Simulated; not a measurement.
# O8Ta2Ge2, r2SCAN: a self-consistent calculation at fixed positions

Program: an electronic-structure code (development build), plane waves with its own PAW datasets. The cell is a known structure type with other elements put in, at an estimated volume. It was generated, and needn't be a real material.

## Input

Lengths are in Å, energies in eV and positions fractional. Keys for the starting density, mixing and convergence are left out.

```yaml
crystal:
  lattice:
    - [-3.295407, 3.295407, 2.909803]
    - [3.295407, -3.295407, 2.909803]
    - [3.295407, 3.295407, -2.909803]
  atoms:
    - { symbol: O, position: [0.49, 0.32, 0.17] }
    - { symbol: O, position: [0.07, 0.4, 0.33] }
    - { symbol: O, position: [0.15, 0.32, 0.83] }
    - { symbol: O, position: [0.07, 0.74, 0.67] }
    - { symbol: O, position: [0.26, 0.93, 0.33] }
    - { symbol: O, position: [0.68, 0.51, 0.83] }
    - { symbol: O, position: [0.6, 0.93, 0.67] }
    - { symbol: O, position: [0.68, 0.85, 0.17] }
    - { symbol: Ta, position: [0.0, 0.0, 0.0] }
    - { symbol: Ta, position: [0.75, 0.25, 0.5] }
    - { symbol: Ge, position: [0.5, 0.5, 0.0] }
    - { symbol: Ge, position: [0.25, 0.75, 0.5] }
kpoints:
  mp_grid: { grid: [4, 4, 4], shift: [0.0, 0.0, 0.0] }
magnetization:
  spin_polarized: false
scf:
  occupations: { method: cold, width: 0.0739 }
  lower_state_search: "off"
hamiltonian:
  pseudopotentials: { kind: paw }
  xc: r2scan
basis:
  ecutwfc: 500
```

## Result

- Free energy: -33038.7685 eV per cell, -2753.2307 eV per atom (its zero depends on the PAW datasets)
- Energy extrapolated to zero smearing: -33038.7671 eV per cell
- Valence electrons: 102
- k-points at the start of the run: 13
- Spin: not polarised

Electrons near each atom are the smooth valence density's integral over a sphere (radii in Å: O 0.95, Ta 1.40, Ge 1.40). The spheres may overlap, only waves up to 11 Å⁻¹ are summed, and the values aren't ionic charges.

| Atom | Electrons |
|---|---|
| O 1 | 6.08 |
| O 2 | 6.08 |
| O 3 | 6.08 |
| O 4 | 6.08 |
| O 5 | 6.08 |
| O 6 | 6.08 |
| O 7 | 6.08 |
| O 8 | 6.08 |
| Ta 9 | 11.09 |
| Ta 10 | 11.09 |
| Ge 11 | 18.82 |
| Ge 12 | 18.82 |

Long-wave Fourier components of the smooth valence density, as its integral over the cell times exp(-iG·r), in electrons:

| h k l | d, Å | Re | Im |
|---|---|---|---|
| 0 1 -1 | 4.362 | -3.99 | -3.99 |
| 1 0 0 | 4.362 | -3.99 | -3.99 |
| 0 1 0 | 4.362 | -3.99 | 3.99 |
| 1 0 -1 | 4.362 | -3.99 | 3.99 |
| 1 -1 1 | 3.295 | 42.8 | 0.00 |
| 1 -1 -1 | 3.295 | 42.8 | 0.00 |
| 0 1 1 | 2.630 | -10.8 | -10.8 |
| 0 1 -2 | 2.630 | -10.8 | 10.8 |
| 1 0 1 | 2.630 | -10.8 | 10.8 |
| 1 0 -2 | 2.630 | -10.8 | -10.8 |
| 1 -2 1 | 2.630 | -10.8 | -10.8 |
| 2 -1 0 | 2.630 | -10.8 | 10.8 |
| 1 -2 0 | 2.630 | -10.8 | 10.8 |
| 2 -1 -1 | 2.630 | -10.8 | -10.8 |

This state isn't known to be the ground state.
